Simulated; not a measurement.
# Ge4Nd4In2, a composed functional +U: a self-consistent calculation at fixed positions

Program: an electronic-structure code (development build), plane waves with its own PAW datasets. The cell is strained, with displaced atoms. It was generated, and needn't be a real material.

## Input

Lengths are in Å, energies in eV and positions fractional. Keys for the starting density, mixing and convergence are left out.

```yaml
crystal:
  lattice:
    - [7.283372, 0.131956, 0.073588]
    - [0.131956, 7.217237, -0.061878]
    - [0.042458, -0.035701, 4.294204]
  atoms:
    - { symbol: Ge, position: [0.388953, 0.879399, 0.001584] }
    - { symbol: Ge, position: [0.11837, 0.372954, 0.997447] }
    - { symbol: Ge, position: [0.616789, 0.120092, 0.013999] }
    - { symbol: Ge, position: [0.888283, 0.615558, 0.005636] }
    - { symbol: Nd, position: [0.180563, 0.68169, 0.503461] }
    - { symbol: Nd, position: [0.319336, 0.171205, 0.497141] }
    - { symbol: Nd, position: [0.828201, 0.318961, 0.505559] }
    - { symbol: Nd, position: [0.678267, 0.823838, 0.507695] }
    - { symbol: In, position: [0.001443, 0.998556, 0.993061] }
    - { symbol: In, position: [0.494446, 0.504786, 0.011737] }
kpoints:
  mp_grid: { grid: [3, 3, 4], shift: [0.0, 0.0, 0.0] }
magnetization:
  spin_polarized: false
scf:
  occupations: { method: fermi_dirac }
hamiltonian:
  pseudopotentials: { kind: paw }
  xc: { exchange: r2scan, correlation: pbe }
  hubbard:
    projectors: all-electron-ortho-atomic
    sites: [{ species: Nd, l: f, u_eff: 3.58 }]
basis:
  ecutwfc: 500
```

## Result

- Free energy: -57800.3111 eV per cell, -5780.0311 eV per atom (its zero depends on the PAW datasets)
- Energy extrapolated to zero smearing: -57800.0755 eV per cell
- Valence electrons: 138
- k-points at the start of the run: 19
- Spin: not polarised

Electrons near each atom are the smooth valence density's integral over a sphere (radii in Å: Ge 1.40, Nd 1.40, In 1.40). The spheres may overlap, only waves up to 11 Å⁻¹ are summed, and the values aren't ionic charges.

| Atom | Electrons |
|---|---|
| Ge 1 | 13.26 |
| Ge 2 | 13.27 |
| Ge 3 | 13.22 |
| Ge 4 | 13.24 |
| Nd 5 | 11.63 |
| Nd 6 | 11.62 |
| Nd 7 | 11.62 |
| Nd 8 | 11.61 |
| In 9 | 11.45 |
| In 10 | 11.43 |

Eigenvalues of the Hubbard occupation matrices (for one spin):

- Nd 5 4f: 0.01 0.01 0.01 0.01 0.01 0.69 0.98
- Nd 6 4f: 0.01 0.01 0.01 0.01 0.01 0.68 0.98
- Nd 7 4f: 0.01 0.01 0.01 0.01 0.01 0.68 0.98
- Nd 8 4f: 0.01 0.01 0.01 0.01 0.01 0.68 0.98

Long-wave Fourier components of the smooth valence density, as its integral over the cell times exp(-iG·r), in electrons:

| h k l | d, Å | Re | Im |
|---|---|---|---|
| 1 0 0 | 7.279 | 0.34 | -0.94 |
| 0 1 0 | 7.213 | 1.16 | 0.00 |
| 1 1 0 | 5.220 | -13.5 | -1.15 |
| 1 -1 0 | 5.032 | -13.5 | 1.50 |
| 0 0 1 | 4.293 | 27.9 | -0.83 |
| 1 0 1 | 3.731 | -0.01 | 1.61 |
| 0 1 -1 | 3.718 | -0.05 | -0.66 |
| 1 0 -1 | 3.665 | -0.67 | -1.96 |
| 0 1 1 | 3.661 | -1.19 | 0.05 |
| 2 0 0 | 3.639 | 3.37 | 0.61 |
| 0 2 0 | 3.606 | 0.09 | -0.54 |
| 1 1 1 | 3.319 | 0.26 | 0.41 |
| 1 1 -1 | 3.312 | -1.54 | 0.25 |
| 1 -1 1 | 3.309 | -0.90 | 1.12 |

This state isn't known to be the ground state.
